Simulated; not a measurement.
# Th4Se8, PBE: a self-consistent calculation at fixed positions

Program: an electronic-structure code (development build), plane waves with its own PAW datasets. The cell is strained, with displaced atoms. It was generated, and needn't be a real material.

## Input

Lengths are in Å, energies in eV and positions fractional. Keys for the starting density, mixing and convergence are left out.

```yaml
crystal:
  lattice:
    - [8.936989, 0.185705, 0.128366]
    - [0.155915, 7.622994, 0.082962]
    - [0.062597, 0.048186, 4.513576]
  atoms:
    - { symbol: Th, position: [0.134403, 0.260505, 0.286687] }
    - { symbol: Th, position: [0.868999, 0.736253, 0.760169] }
    - { symbol: Th, position: [0.633252, 0.244322, 0.741499] }
    - { symbol: Th, position: [0.38055, 0.75115, 0.27463] }
    - { symbol: Se, position: [0.074479, 0.866759, 0.253934] }
    - { symbol: Se, position: [0.940681, 0.122554, 0.765313] }
    - { symbol: Se, position: [0.578132, 0.620635, 0.736183] }
    - { symbol: Se, position: [0.42381, 0.390741, 0.234839] }
    - { symbol: Se, position: [0.799714, 0.472366, 0.269597] }
    - { symbol: Se, position: [0.189477, 0.514062, 0.744605] }
    - { symbol: Se, position: [0.332758, 0.034775, 0.718014] }
    - { symbol: Se, position: [0.672914, 0.981676, 0.259974] }
kpoints:
  mp_grid: { grid: [2, 3, 4], shift: [0.0, 0.0, 0.0] }
magnetization:
  spin_polarized: false
scf:
  occupations: { method: fermi_dirac }
  lower_state_search: "off"
hamiltonian:
  pseudopotentials: { kind: paw }
  xc: pbe
basis:
  ecutwfc: 420
```

## Result

- Free energy: -96706.6788 eV per cell, -8058.8899 eV per atom (its zero depends on the PAW datasets)
- Energy extrapolated to zero smearing: -96706.6756 eV per cell
- Valence electrons: 176
- k-points at the start of the run: 14
- Spin: not polarised

Electrons near each atom are the smooth valence density's integral over a sphere (radii in Å: Th 1.40, Se 1.40). The spheres may overlap, only waves up to 11 Å⁻¹ are summed, and the values aren't ionic charges.

| Atom | Electrons |
|---|---|
| Th 1 | 8.49 |
| Th 2 | 8.47 |
| Th 3 | 8.49 |
| Th 4 | 8.52 |
| Se 5 | 15.17 |
| Se 6 | 15.19 |
| Se 7 | 15.30 |
| Se 8 | 15.29 |
| Se 9 | 15.07 |
| Se 10 | 15.10 |
| Se 11 | 15.07 |
| Se 12 | 15.08 |

Long-wave Fourier components of the smooth valence density, as the integral over the cell of the density times exp(-iG·r), in electrons:

| h k l | d, Å | Re | Im |
|---|---|---|---|
| 1 0 0 | 8.929 | -4.07 | -0.10 |
| 0 1 0 | 7.617 | -2.89 | -1.32 |
| 1 1 0 | 5.915 | 11.4 | -0.38 |
| 1 -1 0 | 5.682 | 14.2 | 0.31 |
| 0 0 1 | 4.511 | -7.20 | 0.03 |
| 2 0 0 | 4.464 | -3.42 | -2.72 |
| 1 0 1 | 4.072 | 8.31 | 3.32 |
| 1 0 -1 | 3.983 | -4.55 | 0.06 |
| 2 1 0 | 3.922 | 16.7 | 2.52 |
| 0 1 1 | 3.917 | 1.78 | -0.24 |
| 0 1 -1 | 3.847 | -3.25 | -1.32 |
| 0 2 0 | 3.808 | 27.2 | -1.22 |
| 2 -1 0 | 3.785 | -3.56 | -1.66 |
| 1 1 1 | 3.648 | 16.5 | 1.16 |

This state isn't known to be the ground state.
